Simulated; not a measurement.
# Dy4Ag8Ni4, PBE: a self-consistent calculation at fixed positions

Program: an electronic-structure code (development build), plane waves with its own PAW datasets. The cell is a known structure type with other elements put in, then strained and with its atoms displaced. It was generated, and needn't be a real material.

## Input

Lengths are in Å, energies in eV and positions fractional. Keys for the starting density, mixing and convergence are left out.

```yaml
crystal:
  lattice:
    - [0.298444, 8.574656, -0.033548]
    - [4.298167, 0.140676, -0.057933]
    - [2.407458, 4.387459, -7.64914]
  atoms:
    - { symbol: Dy, position: [0.722307, 0.280009, 0.577945] }
    - { symbol: Dy, position: [0.30474, 0.790304, 0.411211] }
    - { symbol: Dy, position: [0.247785, 0.008491, 0.006258] }
    - { symbol: Dy, position: [0.726317, 0.011041, 0.994999] }
    - { symbol: Ag, position: [0.93016, 0.46028, 0.153375] }
    - { symbol: Ag, position: [0.095881, 0.58583, 0.813176] }
    - { symbol: Ag, position: [0.574627, 0.574962, 0.82617] }
    - { symbol: Ag, position: [0.418271, 0.403772, 0.169387] }
    - { symbol: Ag, position: [0.365748, 0.215721, 0.584017] }
    - { symbol: Ag, position: [0.025783, 0.146288, 0.607526] }
    - { symbol: Ag, position: [0.655695, 0.843011, 0.359689] }
    - { symbol: Ag, position: [0.974722, 0.800747, 0.401665] }
    - { symbol: Ni, position: [0.606359, 0.336217, 0.328763] }
    - { symbol: Ni, position: [0.113856, 0.330841, 0.312891] }
    - { symbol: Ni, position: [0.426375, 0.673924, 0.704824] }
    - { symbol: Ni, position: [0.858408, 0.675419, 0.706581] }
kpoints:
  mp_grid: { grid: [3, 5, 3], shift: [0.0, 0.5, 0.5] }
magnetization:
  spin_polarized: false
scf:
  occupations: { method: fermi_dirac }
  lower_state_search: "off"
hamiltonian:
  pseudopotentials: { kind: paw }
  xc: pbe
basis:
  ecutwfc: 420
```

## Result

- Free energy: -126484.8070 eV per cell, -7905.3004 eV per atom (its zero depends on the PAW datasets)
- Energy extrapolated to zero smearing: -126483.1488 eV per cell
- Valence electrons: 304
- k-points at the start of the run: 23
- Spin: not polarised

Electrons near each atom are the smooth valence density's integral over a sphere (radii in Å: Dy 1.40, Ag 1.40, Ni 1.38). The spheres may overlap, only waves up to 11 Å⁻¹ are summed, and the values aren't ionic charges.

| Atom | Electrons |
|---|---|
| Dy 1 | 18.13 |
| Dy 2 | 18.12 |
| Dy 3 | 17.83 |
| Dy 4 | 17.86 |
| Ag 5 | 18.22 |
| Ag 6 | 18.21 |
| Ag 7 | 18.91 |
| Ag 8 | 18.40 |
| Ag 9 | 18.50 |
| Ag 10 | 18.52 |
| Ag 11 | 18.59 |
| Ag 12 | 18.47 |
| Ni 13 | 18.51 |
| Ni 14 | 18.15 |
| Ni 15 | 18.30 |
| Ni 16 | 18.30 |

Long-wave Fourier components of the smooth valence density, as its integral over the cell times exp(-iG·r), in electrons:

| h k l | d, Å | Re | Im |
|---|---|---|---|
| 0 0 1 | 7.601 | -40.4 | -1.08 |
| 1 0 1 | 7.480 | -6.26 | -2.24 |
| 1 0 0 | 7.439 | -4.12 | 3.83 |
| 1 0 2 | 4.373 | 0.54 | -10.7 |
| 1 0 -1 | 4.348 | 0.18 | -0.97 |
| 2 0 1 | 4.280 | -27.7 | -2.83 |
| 0 1 1 | 4.158 | -31.1 | -0.90 |
| 0 1 0 | 4.099 | -26.3 | 1.12 |
| 1 1 1 | 3.943 | 0.36 | 13.7 |
| 0 0 2 | 3.801 | -19.7 | 5.58 |
| 2 0 2 | 3.740 | 24.3 | 2.41 |
| 1 -1 0 | 3.736 | 8.69 | -7.42 |
| 2 0 0 | 3.719 | 8.84 | -3.95 |
| 1 1 2 | 3.541 | -1.00 | 2.54 |

This state isn't known to be the ground state.
